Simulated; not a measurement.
# Zn2S2, r2SCAN: a self-consistent calculation at fixed positions

Program: an electronic-structure code (development build), plane waves with its own PAW datasets. The cell is a known structure type with other elements put in, at an estimated volume. It was generated, and needn't be a real material.

## Input

Lengths are in Å, energies in eV and positions fractional. Keys for the starting density, mixing and convergence are left out.

```yaml
crystal:
  lattice:
    - [1.921611, 3.328327, 0.0]
    - [-1.921611, 3.328327, 0.0]
    - [0.0, 0.0, 6.305589]
  atoms:
    - { symbol: Zn, position: [0.33333, 0.33334, 0.0] }
    - { symbol: Zn, position: [0.66666, 0.66667, 0.5] }
    - { symbol: S, position: [0.33333, 0.33334, 0.385] }
    - { symbol: S, position: [0.66666, 0.66667, 0.885] }
kpoints:
  mp_grid: { grid: [5, 5, 3], shift: [0.0, 0.0, 0.0] }
magnetization:
  spin_polarized: false
scf:
  occupations: { method: fermi_dirac }
  lower_state_search: "off"
hamiltonian:
  pseudopotentials: { kind: paw }
  xc: r2scan
basis:
  ecutwfc: 500
```

## Result

- Free energy: -8466.8419 eV per cell, -2116.7105 eV per atom (its zero depends on the PAW datasets)
- Energy extrapolated to zero smearing: -8466.8419 eV per cell
- Valence electrons: 36
- k-points at the start of the run: 10
- Spin: not polarised

Electrons near each atom are the smooth valence density's integral over a sphere (radii in Å: Zn 1.40, S 1.32). The spheres may overlap, only waves up to 11 Å⁻¹ are summed, and the values aren't ionic charges.

| Atom | Electrons |
|---|---|
| Zn 1 | 11.39 |
| Zn 2 | 11.39 |
| S 3 | 5.46 |
| S 4 | 5.46 |

Long-wave Fourier components of the smooth valence density, as its integral over the cell times exp(-iG·r), in electrons:

| h k l | d, Å | Re | Im |
|---|---|---|---|
| 1 1 0 | 3.328 | -12.0 | 0.00 |
| 0 1 0 | 3.328 | -12.0 | 0.00 |
| 1 0 0 | 3.328 | -12.0 | 0.00 |
| 0 0 2 | 3.153 | 18.0 | 5.72 |
| 0 1 1 | 2.943 | -2.94 | -11.1 |
| 0 1 -1 | 2.943 | 2.94 | -11.1 |
| 1 0 1 | 2.943 | -2.94 | -11.1 |
| 1 0 -1 | 2.943 | 2.94 | -11.1 |
| 1 1 1 | 2.943 | 2.94 | 11.1 |
| 1 1 -1 | 2.943 | -2.94 | 11.1 |
| 1 1 2 | 2.289 | -7.31 | -1.35 |
| 1 1 -2 | 2.289 | -7.31 | 1.35 |
| 0 1 2 | 2.289 | -7.31 | -1.35 |
| 0 1 -2 | 2.289 | -7.31 | 1.35 |

This state isn't known to be the ground state.
